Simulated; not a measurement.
# S8Pd2P2Na2, r2SCAN: a self-consistent calculation at fixed positions

Program: an electronic-structure code (development build), plane waves with its own PAW datasets. The cell is disordered. It was generated, and needn't be a real material.

## Input

Lengths are in Å, energies in eV and positions fractional. Keys for the starting density, mixing and convergence are left out.

```yaml
crystal:
  lattice:
    - [6.321315, 0.184048, -0.080157]
    - [0.36022, 7.834861, -0.64678]
    - [-0.648277, 1.387863, 6.698845]
  atoms:
    - { symbol: S, position: [0.500261, 0.394713, 0.619011] }
    - { symbol: S, position: [0.969027, 0.759629, 0.444393] }
    - { symbol: S, position: [0.415837, 0.213232, 0.319911] }
    - { symbol: S, position: [0.836904, 0.736924, 0.06766] }
    - { symbol: S, position: [0.052327, 0.876896, 0.790033] }
    - { symbol: S, position: [0.808664, 0.468442, 0.86871] }
    - { symbol: S, position: [0.727169, 0.093423, 0.627224] }
    - { symbol: S, position: [0.725252, 0.046032, 0.163229] }
    - { symbol: Pd, position: [0.099345, 0.1677, 0.012849] }
    - { symbol: Pd, position: [0.255323, 0.535554, 0.891104] }
    - { symbol: P, position: [0.243936, 0.535479, 0.303916] }
    - { symbol: P, position: [0.30957, 0.107147, 0.673792] }
    - { symbol: Na, position: [0.477257, 0.820637, 0.44189] }
    - { symbol: Na, position: [0.827248, 0.387759, 0.32274] }
kpoints:
  mp_grid: { grid: [3, 3, 3], shift: [0.0, 0.0, 0.5] }
magnetization:
  spin_polarized: false
scf:
  occupations: { method: fermi_dirac }
  lower_state_search: "off"
hamiltonian:
  pseudopotentials: { kind: paw }
  xc: r2scan
basis:
  ecutwfc: 500
```

## Result

- Free energy: -25706.1622 eV per cell, -1836.1544 eV per atom (its zero depends on the PAW datasets)
- Energy extrapolated to zero smearing: -25705.9742 eV per cell
- Valence electrons: 112
- k-points at the start of the run: 14
- Spin: not polarised

Electrons near each atom are the smooth valence density's integral over a sphere (radii in Å: S 1.32, Pd 1.40, P 1.39, Na 1.40). The spheres may overlap, only waves up to 11 Å⁻¹ are summed, and the values aren't ionic charges.

| Atom | Electrons |
|---|---|
| S 1 | 5.05 |
| S 2 | 4.96 |
| S 3 | 5.05 |
| S 4 | 4.95 |
| S 5 | 4.99 |
| S 6 | 4.98 |
| S 7 | 4.99 |
| S 8 | 4.98 |
| Pd 9 | 16.88 |
| Pd 10 | 16.88 |
| P 11 | 3.99 |
| P 12 | 3.94 |
| Na 13 | 8.17 |
| Na 14 | 8.19 |

Long-wave Fourier components of the smooth valence density, as the integral over the cell of the density times exp(-iG·r), in electrons:

| h k l | d, Å | Re | Im |
|---|---|---|---|
| 0 1 0 | 7.785 | -6.68 | -10.1 |
| 0 0 1 | 6.783 | 12.4 | 1.41 |
| 1 0 0 | 6.268 | 10.3 | -11.4 |
| 0 1 1 | 5.464 | -8.74 | -14.3 |
| 1 1 0 | 5.108 | 0.93 | 4.61 |
| 1 0 -1 | 4.880 | 9.76 | -15.1 |
| 0 1 -1 | 4.824 | -2.52 | -4.52 |
| 1 -1 0 | 4.684 | 3.37 | 10.9 |
| 1 0 1 | 4.369 | 34.1 | -14.3 |
| 1 -1 -1 | 4.175 | 17.5 | 8.57 |
| 1 1 -1 | 4.096 | 9.45 | -9.92 |
| 1 1 1 | 4.065 | -10.6 | 7.05 |
| 0 2 0 | 3.893 | 3.39 | -7.26 |
| 1 -1 1 | 3.597 | 14.1 | 17.8 |

This state isn't known to be the ground state.
